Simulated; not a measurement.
# K2Sb2Mn2, revPBE: a self-consistent calculation at fixed positions

Program: an electronic-structure code (development build), plane waves with its own PAW datasets. The cell is strained, with displaced atoms. It was generated, and needn't be a real material.

## Input

Lengths are in Å, energies in eV and positions fractional. Keys for the starting density, mixing and convergence are left out.

```yaml
crystal:
  lattice:
    - [4.658341, 0.018486, -0.027536]
    - [0.018486, 4.716902, 0.004795]
    - [-0.048309, 0.008413, 8.248512]
  atoms:
    - { symbol: K, position: [0.98226, 0.457696, 0.661935] }
    - { symbol: K, position: [0.529452, 0.058973, 0.352618] }
    - { symbol: Sb, position: [0.04197, 0.508718, 0.20517] }
    - { symbol: Sb, position: [0.48742, 0.013922, 0.766726] }
    - { symbol: Mn, position: [0.966438, 0.97511, 0.012278] }
    - { symbol: Mn, position: [0.527104, 0.479788, 0.000279] }
kpoints:
  mp_grid: { grid: [4, 4, 3], shift: [0.0, 0.5, 0.0] }
magnetization:
  spin_polarized: false
scf:
  occupations: { method: fermi_dirac }
  lower_state_search: "off"
hamiltonian:
  pseudopotentials: { kind: paw }
  xc: revpbe
basis:
  ecutwfc: 420
```

## Result

- Free energy: -23864.2519 eV per cell, -3977.3753 eV per atom (its zero depends on the PAW datasets)
- Energy extrapolated to zero smearing: -23864.0507 eV per cell
- Valence electrons: 78
- k-points at the start of the run: 24
- Spin: not polarised

Electrons near each atom are the smooth valence density's integral over a sphere (radii in Å: K 1.40, Sb 1.40, Mn 1.40). The spheres may overlap, only waves up to 11 Å⁻¹ are summed, and the values aren't ionic charges.

| Atom | Electrons |
|---|---|
| K 1 | 7.88 |
| K 2 | 7.87 |
| Sb 3 | 13.11 |
| Sb 4 | 13.06 |
| Mn 5 | 13.95 |
| Mn 6 | 13.94 |

Long-wave Fourier components of the smooth valence density, as its integral over the cell times exp(-iG·r), in electrons:

| h k l | d, Å | Re | Im |
|---|---|---|---|
| 0 0 1 | 8.248 | 24.6 | -0.21 |
| 0 1 0 | 4.717 | -0.29 | -4.26 |
| 1 0 0 | 4.658 | -0.41 | 2.80 |
| 0 0 2 | 4.124 | -0.89 | -5.12 |
| 0 1 1 | 4.098 | -1.08 | 13.4 |
| 0 1 -1 | 4.091 | -3.59 | -8.08 |
| 1 0 -1 | 4.077 | 3.46 | 14.4 |
| 1 0 1 | 4.036 | 0.73 | -9.04 |
| 1 1 0 | 3.328 | -7.41 | 7.50 |
| 1 -1 0 | 3.301 | -8.28 | -2.39 |
| 0 1 2 | 3.108 | 0.86 | 16.1 |
| 1 0 -2 | 3.106 | 1.49 | 23.8 |
| 0 1 -2 | 3.101 | -1.72 | -12.4 |
| 1 1 -1 | 3.093 | 15.5 | 5.58 |

This state isn't known to be the ground state.
